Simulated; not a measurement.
# Se2Co2, LDA +U: a self-consistent calculation at fixed positions

Program: an electronic-structure code (development build), plane waves with its own PAW datasets. The cell is a known structure type with other elements put in, at an estimated volume. It was generated, and needn't be a real material.

## Input

Lengths are in Å, energies in eV and positions fractional. Keys for the starting density, mixing and convergence are left out.

```yaml
crystal:
  lattice:
    - [1.7774, 3.078545, 0.0]
    - [-1.7774, 3.078545, 0.0]
    - [0.0, 0.0, 5.385767]
  atoms:
    - { symbol: Se, position: [0.3333, 0.3334, 0.25] }
    - { symbol: Se, position: [0.6666, 0.6667, 0.75] }
    - { symbol: Co, position: [0.0, 0.0, 0.0], spin: 3, spin_axis: [-0.33538, 0.21707, 0.91673] }
    - { symbol: Co, position: [0.0, 0.0, 0.5], spin: 3, spin_axis: [0.99736, 0.00563, 0.07247] }
kpoints:
  mp_grid: { grid: [6, 6, 4], shift: [0.0, 0.0, 0.0] }
magnetization:
  noncollinear: true
  spin_orbit: false
scf:
  occupations: { method: fermi_dirac }
hamiltonian:
  pseudopotentials: { kind: paw }
  xc: lda
  hubbard:
    projectors: all-electron-ortho-atomic
    sites: [{ species: Co, l: d, u_eff: 3.6 }]
basis:
  ecutwfc: 420
```

## Result

- Free energy: -20888.7653 eV per cell, -5222.1913 eV per atom (its zero depends on the PAW datasets)
- Energy extrapolated to zero smearing: -20888.7401 eV per cell
- Valence electrons: 66
- k-points at the start of the run: 144
- Spin: spinor wavefunctions
- Total spin moment of the cell: about (1.1, 0.4, 1.7) μB

Electrons near each atom are the smooth valence density's integral over a sphere (radii in Å: Se 1.40, Co 1.39). The spheres may overlap, only waves up to 11 Å⁻¹ are summed, and the values aren't ionic charges. The spin moments are the program's own, under a smooth weight round each atom that overlaps its neighbours', so an atom can show some of a neighbour's spin and they needn't add up to the total.

| Atom | Electrons | Spin moment (x, y, z), μB |
|---|---|---|
| Se 1 | 15.24 | -0.06, -0.02, -0.10 |
| Se 2 | 15.24 | -0.06, -0.02, -0.10 |
| Co 3 | 16.85 | 0.64, 0.22, 0.97 |
| Co 4 | 16.85 | 0.64, 0.22, 0.97 |

Eigenvalues of the Hubbard occupation matrices (spin and orbital together):

- Co 3 3d: 0.22 0.22 0.85 0.85 0.95 0.96 0.97 0.97 0.97 0.97
- Co 4 3d: 0.22 0.22 0.85 0.85 0.95 0.96 0.97 0.97 0.97 0.97

Long-wave Fourier components of the smooth valence density, as its integral over the cell times exp(-iG·r), in electrons:

| h k l | d, Å | Re | Im |
|---|---|---|---|
| 0 1 0 | 3.079 | 14.5 | 0.00 |
| 1 0 0 | 3.079 | 14.5 | 0.00 |
| 1 1 0 | 3.079 | 14.5 | 0.00 |
| 0 0 2 | 2.693 | 3.67 | 0.00 |
| 0 1 1 | 2.673 | -17.4 | 0.01 |
| 0 1 -1 | 2.673 | 17.4 | -0.01 |
| 1 0 1 | 2.673 | -17.4 | -0.01 |
| 1 0 -1 | 2.673 | 17.4 | 0.01 |
| 1 1 1 | 2.673 | 17.4 | 0.00 |
| 1 1 -1 | 2.673 | -17.4 | 0.00 |
| 0 1 2 | 2.027 | 27.3 | 0.00 |
| 0 1 -2 | 2.027 | 27.3 | 0.00 |
| 1 0 2 | 2.027 | 27.3 | 0.00 |
| 1 0 -2 | 2.027 | 27.3 | 0.00 |

This state isn't known to be the ground state.
